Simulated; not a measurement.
# BaGd2CoO5, PBE: a self-consistent calculation at fixed positions

Program: an electronic-structure code (development build), plane waves with its own PAW datasets. The cell is a slab in vacuum. It was generated, and needn't be a real material.

## Input

Lengths are in Å, energies in eV and positions fractional. Keys for the starting density, mixing and convergence are left out.

```yaml
crystal:
  lattice:
    - [6.035106, 0.0, 0.0]
    - [3.079717, 6.137509, 0.0]
    - [0.0, 0.0, 11.571589]
  atoms:
    - { symbol: Ba, position: [0.043677, 0.870193, 0.222867] }
    - { symbol: Gd, position: [0.292274, 0.41157, 0.00631] }
    - { symbol: Gd, position: [0.738718, 0.503841, 0.141673] }
    - { symbol: Co, position: [0.517646, 0.005283, 0.05494] }
    - { symbol: O, position: [0.587972, 0.879842, 0.243909] }
    - { symbol: O, position: [0.452575, 0.665919, 0.015139] }
    - { symbol: O, position: [0.891248, 0.694144, 0.014] }
    - { symbol: O, position: [0.566236, 0.249424, 0.116845] }
    - { symbol: O, position: [0.136561, 0.250854, 0.125486] }
kpoints:
  mp_grid: { grid: [4, 3, 1], shift: [0.5, 0.0, 0.0] }
magnetization:
  spin_polarized: false
scf:
  occupations: { method: fermi_dirac }
  lower_state_search: "off"
hamiltonian:
  pseudopotentials: { kind: paw }
  xc: pbe
basis:
  ecutwfc: 420
```

## Result

- Free energy: -32565.4118 eV per cell, -3618.3791 eV per atom (its zero depends on the PAW datasets)
- Energy extrapolated to zero smearing: -32564.6083 eV per cell
- Valence electrons: 93
- k-points at the start of the run: 6
- Spin: not polarised

Electrons near each atom are the smooth valence density's integral over a sphere (radii in Å: Ba 1.40, Gd 1.40, Co 1.39, O 0.95). The spheres may overlap, only waves up to 11 Å⁻¹ are summed, and the values aren't ionic charges.

| Atom | Electrons |
|---|---|
| Ba 1 | 7.29 |
| Gd 2 | 16.24 |
| Gd 3 | 15.96 |
| Co 4 | 16.27 |
| O 5 | 5.43 |
| O 6 | 5.54 |
| O 7 | 5.49 |
| O 8 | 5.67 |
| O 9 | 5.56 |

Long-wave Fourier components of the smooth valence density, as its integral over the cell times exp(-iG·r), in electrons:

| h k l | d, Å | Re | Im |
|---|---|---|---|
| 0 0 1 | 11.572 | 65.9 | -43.8 |
| 0 1 0 | 6.138 | -8.20 | 0.14 |
| 0 0 2 | 5.786 | 23.2 | -42.1 |
| 1 1 0 | 5.438 | -21.4 | 4.34 |
| 0 1 1 | 5.422 | -9.76 | -6.46 |
| 0 1 -1 | 5.422 | -12.8 | -3.36 |
| 1 0 0 | 5.394 | -21.0 | 3.34 |
| 1 1 1 | 4.921 | -25.5 | 14.1 |
| 1 1 -1 | 4.921 | -11.7 | 0.86 |
| 1 0 1 | 4.889 | -8.60 | 3.05 |
| 1 0 -1 | 4.889 | -30.2 | -8.69 |
| 0 1 2 | 4.210 | -17.5 | -1.76 |
| 0 1 -2 | 4.210 | -1.46 | -10.1 |
| 1 1 2 | 3.962 | -21.9 | 24.0 |

This state isn't known to be the ground state.
